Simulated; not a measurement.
# Mn6Pt6Sb6, PBE: a self-consistent calculation at fixed positions

Program: an electronic-structure code (development build), plane waves with its own PAW datasets. The cell is a slab in vacuum. It was generated, and needn't be a real material.

## Input

Lengths are in Å, energies in eV and positions fractional. Keys for the starting density, mixing and convergence are left out.

```yaml
crystal:
  lattice:
    - [4.326077, 0.0, 0.0]
    - [-0.116509, -4.432542, 0.0]
    - [0.0, 0.0, 30.769468]
  atoms:
    - { symbol: Mn, position: [0.387704, 0.175578, 0.028887] }
    - { symbol: Mn, position: [0.841972, 0.558917, 0.121016] }
    - { symbol: Mn, position: [0.297448, 0.151637, 0.214726] }
    - { symbol: Mn, position: [0.743065, 0.553472, 0.322889] }
    - { symbol: Mn, position: [0.093357, 0.033186, 0.430593] }
    - { symbol: Mn, position: [0.587356, 0.559639, 0.523469] }
    - { symbol: Pt, position: [0.831128, 0.101153, 0.071136] }
    - { symbol: Pt, position: [0.324096, 0.606317, 0.175564] }
    - { symbol: Pt, position: [0.794873, 0.05442, 0.270222] }
    - { symbol: Pt, position: [0.13755, 0.530052, 0.375198] }
    - { symbol: Pt, position: [0.611075, 0.038794, 0.471716] }
    - { symbol: Pt, position: [0.095276, 0.478288, 0.568636] }
    - { symbol: Sb, position: [0.280402, 0.63261, 0.078519] }
    - { symbol: Sb, position: [0.802662, 0.111923, 0.174921] }
    - { symbol: Sb, position: [0.184949, 0.58979, 0.265538] }
    - { symbol: Sb, position: [0.6668, 0.022894, 0.374144] }
    - { symbol: Sb, position: [0.150485, 0.574618, 0.475471] }
    - { symbol: Sb, position: [0.651465, 0.022844, 0.572061] }
kpoints:
  mp_grid: { grid: [4, 4, 1], shift: [0.5, 0.0, 0.0] }
magnetization:
  spin_polarized: false
scf:
  occupations: { method: fermi_dirac }
  lower_state_search: "off"
hamiltonian:
  pseudopotentials: { kind: paw }
  xc: pbe
basis:
  ecutwfc: 420
```

## Result

- Free energy: -137429.5743 eV per cell, -7634.9763 eV per atom (its zero depends on the PAW datasets)
- Energy extrapolated to zero smearing: -137429.0326 eV per cell
- Valence electrons: 288
- k-points at the start of the run: 8
- Spin: not polarised

Electrons near each atom are the smooth valence density's integral over a sphere (radii in Å: Mn 1.40, Pt 1.40, Sb 1.40). The spheres may overlap, only waves up to 11 Å⁻¹ are summed, and the values aren't ionic charges.

| Atom | Electrons |
|---|---|
| Mn 1 | 14.32 |
| Mn 2 | 14.76 |
| Mn 3 | 14.92 |
| Mn 4 | 14.59 |
| Mn 5 | 14.77 |
| Mn 6 | 14.76 |
| Pt 7 | 16.93 |
| Pt 8 | 16.99 |
| Pt 9 | 16.89 |
| Pt 10 | 16.87 |
| Pt 11 | 16.95 |
| Pt 12 | 16.85 |
| Sb 13 | 13.25 |
| Sb 14 | 13.24 |
| Sb 15 | 13.16 |
| Sb 16 | 13.09 |
| Sb 17 | 13.26 |
| Sb 18 | 13.01 |

Long-wave Fourier components of the smooth valence density, as its integral over the cell times exp(-iG·r), in electrons:

| h k l | d, Å | Re | Im |
|---|---|---|---|
| 0 0 1 | 30.770 | -50.9 | -136 |
| 0 0 2 | 15.385 | 35.3 | -34.4 |
| 0 0 3 | 10.257 | -36.8 | -15.1 |
| 0 0 4 | 7.692 | 7.72 | -31.8 |
| 0 0 5 | 6.154 | 0.26 | -3.76 |
| 0 0 6 | 5.128 | -19.6 | -27.6 |
| 0 1 0 | 4.433 | -6.87 | -8.66 |
| 0 0 7 | 4.396 | -2.40 | -12.7 |
| 0 1 1 | 4.387 | 5.35 | -11.7 |
| 0 1 -1 | 4.387 | 8.54 | -13.5 |
| 1 0 0 | 4.325 | 7.86 | 5.18 |
| 1 0 1 | 4.282 | -2.98 | -21.2 |
| 1 0 -1 | 4.282 | -6.37 | 3.32 |
| 0 1 2 | 4.259 | -2.68 | 7.66 |

This state isn't known to be the ground state.
